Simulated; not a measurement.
# Ag2InSc, PBEsol: a self-consistent calculation at fixed positions

Program: an electronic-structure code (development build), plane waves with its own PAW datasets. The cell is a known structure type with other elements put in, at an estimated volume. It was generated, and needn't be a real material.

## Input

Lengths are in Å, energies in eV and positions fractional. Keys for the starting density, mixing and convergence are left out.

```yaml
crystal:
  lattice:
    - [0.0, 3.381346, 3.381346]
    - [3.381346, 0.0, 3.381346]
    - [3.381346, 3.381346, 0.0]
  atoms:
    - { symbol: Ag, position: [0.25, 0.25, 0.25] }
    - { symbol: Ag, position: [0.75, 0.75, 0.75] }
    - { symbol: In, position: [0.0, 0.0, 0.0] }
    - { symbol: Sc, position: [0.5, 0.5, 0.5] }
kpoints:
  mp_grid: { grid: [5, 5, 5], shift: [0.0, 0.0, 0.0] }
magnetization:
  spin_polarized: false
scf:
  occupations: { method: fermi_dirac }
  lower_state_search: "off"
hamiltonian:
  pseudopotentials: { kind: paw }
  xc: pbesol
basis:
  ecutwfc: 420
```

## Result

- Free energy: -22682.7176 eV per cell, -5670.6794 eV per atom (its zero depends on the PAW datasets)
- Energy extrapolated to zero smearing: -22682.6914 eV per cell
- Valence electrons: 62
- k-points at the start of the run: 10
- Spin: not polarised

Electrons near each atom are the smooth valence density's integral over a sphere (radii in Å: Ag 1.40, In 1.40, Sc 1.40). The spheres may overlap, only waves up to 11 Å⁻¹ are summed, and the values aren't ionic charges.

| Atom | Electrons |
|---|---|
| Ag 1 | 18.15 |
| Ag 2 | 18.15 |
| In 3 | 11.53 |
| Sc 4 | 9.47 |

Long-wave Fourier components of the smooth valence density, as its integral over the cell times exp(-iG·r), in electrons:

| h k l | d, Å | Re | Im |
|---|---|---|---|
| 0 0 1 | 3.904 | 1.59 | 0.00 |
| 0 1 0 | 3.904 | 1.59 | 0.00 |
| 1 0 0 | 3.904 | 1.59 | 0.00 |
| 1 1 1 | 3.904 | 1.59 | 0.00 |
| 0 1 1 | 3.381 | -12.1 | 0.00 |
| 1 0 1 | 3.381 | -12.1 | 0.00 |
| 1 1 0 | 3.381 | -12.1 | 0.00 |
| 1 1 2 | 2.391 | 31.6 | 0.00 |
| 1 2 1 | 2.391 | 31.6 | 0.00 |
| 1 -1 0 | 2.391 | 31.6 | 0.00 |
| 2 1 1 | 2.391 | 31.6 | 0.00 |
| 0 1 -1 | 2.391 | 31.6 | 0.00 |
| 1 0 -1 | 2.391 | 31.6 | 0.00 |
| 0 2 1 | 2.039 | 0.65 | 0.00 |

This state isn't known to be the ground state.
